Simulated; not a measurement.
# HgLi3, r2SCAN with spin-orbit coupling: a self-consistent calculation at fixed positions

Program: an electronic-structure code (development build), plane waves with its own PAW datasets. The cell is a known structure type with other elements put in, then strained and with its atoms displaced. It was generated, and needn't be a real material.

## Input

Lengths are in Å, energies in eV and positions fractional. Keys for the starting density, mixing and convergence are left out.

```yaml
crystal:
  lattice:
    - [0.00117, 3.253186, 3.265761]
    - [3.265776, -0.001783, 3.268714]
    - [3.262698, 3.253062, 0.001295]
  atoms:
    - { symbol: Hg, position: [0.000322, 0.976578, 0.99792] }
    - { symbol: Li, position: [0.245842, 0.250351, 0.225332] }
    - { symbol: Li, position: [0.723773, 0.794489, 0.686288] }
    - { symbol: Li, position: [0.473988, 0.502145, 0.484958] }
kpoints:
  mp_grid: { grid: [5, 5, 5], shift: [0.5, 0.5, 0.5] }
magnetization:
  noncollinear: true
  spin_orbit: true
scf:
  occupations: { method: fermi_dirac }
hamiltonian:
  pseudopotentials: { kind: paw_fr }
  xc: r2scan
basis:
  ecutwfc: 500
```

## Result

- Free energy: -14419.5170 eV per cell, -3604.8793 eV per atom (its zero depends on the PAW datasets)
- Energy extrapolated to zero smearing: -14419.4872 eV per cell
- Valence electrons: 29
- k-points at the start of the run: 63
- Spin: spinor wavefunctions, with every site's spin moment under 0.01 μB

Electrons near each atom are the smooth valence density's integral over a sphere (radii in Å: Hg 1.40, Li 1.40). The spheres may overlap, only waves up to 11 Å⁻¹ are summed, and the values aren't ionic charges.

| Atom | Electrons |
|---|---|
| Hg 1 | 18.65 |
| Li 2 | 2.69 |
| Li 3 | 2.72 |
| Li 4 | 2.54 |

Long-wave Fourier components of the smooth valence density, as the integral over the cell of the density times exp(-iG·r), in electrons:

| h k l | d, Å | Re | Im |
|---|---|---|---|
| 0 1 0 | 3.769 | 13.1 | 2.12 |
| 1 1 1 | 3.766 | 12.7 | 1.86 |
| 1 0 0 | 3.764 | 12.4 | -0.40 |
| 0 0 1 | 3.764 | 12.1 | -0.16 |
| 1 1 0 | 3.267 | 11.3 | 2.39 |
| 0 1 1 | 3.264 | 11.3 | 1.75 |
| 1 0 1 | 3.254 | 11.6 | -0.76 |
| 1 2 1 | 2.310 | 13.7 | 3.49 |
| 1 0 -1 | 2.307 | 14.1 | -0.60 |
| 0 1 -1 | 2.306 | 13.7 | -0.15 |
| 1 -1 0 | 2.305 | 13.9 | -0.40 |
| 2 1 1 | 2.305 | 13.7 | 3.11 |
| 1 1 2 | 2.304 | 13.5 | 3.65 |
| 1 2 0 | 1.970 | 5.12 | 2.08 |

This state isn't known to be the ground state.
